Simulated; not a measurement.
# Ga3Au3Ca, PBE: a self-consistent calculation at fixed positions

Program: an electronic-structure code (development build), plane waves with its own PAW datasets. The system is an isolated atom, molecule or cluster in a periodic box.

## Input

Lengths are in Å, energies in eV and positions fractional. Keys for the starting density, mixing and convergence are left out.

```yaml
crystal:
  lattice:
    - [16.102816, 0.0, 0.0]
    - [0.0, 14.973299, 0.0]
    - [0.0, 0.0, 15.413411]
  atoms:
    - { symbol: Ga, position: [0.333410879, 0.641438147, 0.461610367] }
    - { symbol: Ga, position: [0.401457275, 0.443808407, 0.651676453] }
    - { symbol: Au, position: [0.420716906, 0.554532784, 0.348323547] }
    - { symbol: Au, position: [0.666589121, 0.555701398, 0.45658953] }
    - { symbol: Au, position: [0.492357963, 0.358561853, 0.528060654] }
    - { symbol: Ca, position: [0.495800442, 0.555933122, 0.518188961] }
    - { symbol: Ga, position: [0.38599088, 0.419132079, 0.43047697] }
kpoints:
  mp_grid: { grid: [1, 1, 1], shift: [0.0, 0.0, 0.0] }
magnetization:
  spin_polarized: false
scf:
  occupations: { method: cold, width: 0.0167 }
  lower_state_search: "off"
hamiltonian:
  pseudopotentials: { kind: paw }
  xc: pbe
basis:
  ecutwfc: 420
```

## Result

- Free energy: -52608.5786 eV per cell, -7515.5112 eV per atom (its zero depends on the PAW datasets)
- Energy extrapolated to zero smearing: -52608.5786 eV per cell
- Valence electrons: 106
- k-points at the start of the run: 1
- Spin: not polarised

Electrons near each atom are the smooth valence density's integral over a sphere (radii in Å: Ga 1.40, Au 1.40, Ca 1.40). The spheres may overlap, only waves up to 11 Å⁻¹ are summed, and the values aren't ionic charges.

| Atom | Electrons |
|---|---|
| Ga 1 | 11.65 |
| Ga 2 | 11.60 |
| Au 3 | 17.84 |
| Au 4 | 17.71 |
| Au 5 | 17.79 |
| Ca 6 | 8.46 |
| Ga 7 | 11.91 |

Long-wave Fourier components of the smooth valence density, as its integral over the cell times exp(-iG·r), in electrons:

| h k l | d, Å | Re | Im |
|---|---|---|---|
| 1 0 0 | 16.103 | -80.4 | -20.5 |
| 0 0 1 | 15.413 | -88.0 | -14.1 |
| 0 1 0 | 14.973 | -87.0 | 0.75 |
| 1 0 1 | 11.135 | 63.2 | 21.5 |
| 1 0 -1 | 11.135 | 68.7 | 4.28 |
| 1 1 0 | 10.965 | 64.4 | 20.5 |
| 1 -1 0 | 10.965 | 67.0 | 8.99 |
| 0 1 1 | 10.740 | 83.1 | 12.5 |
| 0 1 -1 | 10.740 | 58.8 | -12.9 |
| 1 1 1 | 8.935 | -59.5 | -25.6 |
| 1 1 -1 | 8.935 | -44.1 | -2.54 |
| 1 -1 1 | 8.935 | -43.0 | -6.81 |
| 1 -1 -1 | 8.935 | -64.9 | 2.96 |
| 2 0 0 | 8.051 | 26.5 | 35.5 |

This state isn't known to be the ground state.
